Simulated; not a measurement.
# Au7Si2Cs4, r2SCAN: a self-consistent calculation at fixed positions

Program: an electronic-structure code (development build), plane waves with its own PAW datasets. The cell is a known structure type with other elements put in, at an estimated volume. It was generated, and needn't be a real material.

## Input

Lengths are in Å, energies in eV and positions fractional. Keys for the starting density, mixing and convergence are left out.

```yaml
crystal:
  lattice:
    - [6.783697, 0.0, 0.0]
    - [-3.391849, 5.874856, 0.0]
    - [-3.391849, 1.958282, 9.658472]
  atoms:
    - { symbol: Au, position: [0.78747, 0.21253, 0.77031] }
    - { symbol: Au, position: [0.78747, 0.80463, 0.77031] }
    - { symbol: Au, position: [0.19537, 0.21253, 0.77031] }
    - { symbol: Au, position: [0.21253, 0.78747, 0.22969] }
    - { symbol: Au, position: [0.80463, 0.78747, 0.22969] }
    - { symbol: Au, position: [0.21253, 0.19537, 0.22969] }
    - { symbol: Au, position: [0.0, 0.0, 0.0] }
    - { symbol: Si, position: [0.45008, 0.54992, 0.35024] }
    - { symbol: Si, position: [0.54992, 0.45008, 0.64976] }
    - { symbol: Cs, position: [0.18684, 0.81316, 0.56052] }
    - { symbol: Cs, position: [0.81316, 0.18684, 0.43948] }
    - { symbol: Cs, position: [0.31482, 0.68518, 0.94446] }
    - { symbol: Cs, position: [0.68518, 0.31482, 0.05554] }
kpoints:
  mp_grid: { grid: [3, 3, 2], shift: [0.5, 0.5, 0.5] }
magnetization:
  spin_polarized: false
scf:
  occupations: { method: fermi_dirac }
  lower_state_search: "off"
hamiltonian:
  pseudopotentials: { kind: paw }
  xc: r2scan
basis:
  ecutwfc: 500
```

## Result

- Free energy: -116170.6075 eV per cell, -8936.2006 eV per atom (its zero depends on the PAW datasets)
- Energy extrapolated to zero smearing: -116170.5538 eV per cell
- Valence electrons: 177
- k-points at the start of the run: 6
- Spin: not polarised

Electrons near each atom are the smooth valence density's integral over a sphere (radii in Å: Au 1.40, Si 1.40, Cs 1.40). The spheres may overlap, only waves up to 11 Å⁻¹ are summed, and the values aren't ionic charges.

| Atom | Electrons |
|---|---|
| Au 1 | 17.89 |
| Au 2 | 17.89 |
| Au 3 | 17.89 |
| Au 4 | 17.89 |
| Au 5 | 17.89 |
| Au 6 | 17.89 |
| Au 7 | 17.94 |
| Si 8 | 3.06 |
| Si 9 | 3.06 |
| Cs 10 | 6.69 |
| Cs 11 | 6.69 |
| Cs 12 | 6.69 |
| Cs 13 | 6.69 |

Long-wave Fourier components of the smooth valence density, as its integral over the cell times exp(-iG·r), in electrons:

| h k l | d, Å | Re | Im |
|---|---|---|---|
| 0 0 1 | 9.659 | 27.9 | 0.00 |
| 0 1 0 | 5.758 | 37.5 | 0.00 |
| 1 0 0 | 5.758 | 37.5 | 0.00 |
| 1 -1 -1 | 5.758 | 37.5 | 0.00 |
| 0 1 1 | 5.444 | 39.5 | 0.00 |
| 1 -1 0 | 5.444 | 39.5 | 0.00 |
| 1 0 -1 | 5.444 | 39.5 | 0.00 |
| 0 0 2 | 4.829 | -60.2 | 0.00 |
| 0 1 -1 | 4.563 | -11.4 | 0.00 |
| 1 -1 -2 | 4.563 | -11.4 | 0.00 |
| 1 0 1 | 4.563 | -11.4 | 0.00 |
| 0 1 2 | 4.126 | -0.46 | 0.00 |
| 1 0 -2 | 4.126 | -0.46 | 0.00 |
| 1 -1 1 | 4.126 | -0.47 | 0.00 |

This state isn't known to be the ground state.
